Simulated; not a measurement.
# F6YCs2Na, PBE: a self-consistent calculation at fixed positions

Program: an electronic-structure code (development build), plane waves with its own PAW datasets. The cell matches entry 1539464 of the Crystallography Open Database, at 1.020 times its volume per atom.

## Input

Lengths are in Å, energies in eV and positions fractional. Keys for the starting density, mixing and convergence are left out.

```yaml
crystal:
  lattice:
    - [0.0, 4.568067, 4.568067]
    - [4.568067, 0.0, 4.568067]
    - [4.568067, 4.568067, 0.0]
  atoms:
    - { symbol: F, position: [0.75, 0.25, 0.25] }
    - { symbol: F, position: [0.25, 0.75, 0.25] }
    - { symbol: F, position: [0.25, 0.75, 0.75] }
    - { symbol: F, position: [0.75, 0.25, 0.75] }
    - { symbol: F, position: [0.25, 0.25, 0.75] }
    - { symbol: F, position: [0.75, 0.75, 0.25] }
    - { symbol: "Y", position: [0.0, 0.0, 0.0] }
    - { symbol: Cs, position: [0.25, 0.25, 0.25] }
    - { symbol: Cs, position: [0.75, 0.75, 0.75] }
    - { symbol: Na, position: [0.5, 0.5, 0.5] }
kpoints:
  mp_grid: { grid: [4, 4, 4], shift: [0.0, 0.0, 0.0] }
magnetization:
  spin_polarized: false
scf:
  occupations: { method: fermi_dirac }
  lower_state_search: "off"
hamiltonian:
  pseudopotentials: { kind: paw }
  xc: pbe
basis:
  ecutwfc: 420
```

## Result

- Free energy: -21543.1263 eV per cell, -2154.3126 eV per atom (its zero depends on the PAW datasets)
- Energy extrapolated to zero smearing: -21543.1263 eV per cell
- Valence electrons: 80
- k-points at the start of the run: 8
- Spin: not polarised

Electrons near each atom are the smooth valence density's integral over a sphere (radii in Å: F 0.96, Y 1.40, Cs 1.40, Na 1.40). The spheres may overlap, only waves up to 11 Å⁻¹ are summed, and the values aren't ionic charges.

| Atom | Electrons |
|---|---|
| F 1 | 6.69 |
| F 2 | 6.69 |
| F 3 | 6.69 |
| F 4 | 6.69 |
| F 5 | 6.69 |
| F 6 | 6.69 |
| Y 7 | 8.81 |
| Cs 8 | 6.70 |
| Cs 9 | 6.70 |
| Na 10 | 8.44 |

Long-wave Fourier components of the smooth valence density, as its integral over the cell times exp(-iG·r), in electrons:

| h k l | d, Å | Re | Im |
|---|---|---|---|
| 0 0 1 | 5.275 | 0.12 | 0.00 |
| 0 1 0 | 5.275 | 0.12 | 0.00 |
| 1 0 0 | 5.275 | 0.12 | 0.00 |
| 1 1 1 | 5.275 | 0.12 | 0.00 |
| 0 1 1 | 4.568 | 17.2 | 0.00 |
| 1 0 1 | 4.568 | 17.2 | 0.00 |
| 1 1 0 | 4.568 | 17.2 | 0.00 |
| 0 1 -1 | 3.230 | 7.89 | 0.00 |
| 1 0 -1 | 3.230 | 7.89 | 0.00 |
| 1 1 2 | 3.230 | 7.89 | 0.00 |
| 1 -1 0 | 3.230 | 7.89 | 0.00 |
| 1 2 1 | 3.230 | 7.89 | 0.00 |
| 2 1 1 | 3.230 | 7.89 | 0.00 |
| 0 1 2 | 2.755 | -1.67 | 0.00 |

This state isn't known to be the ground state.
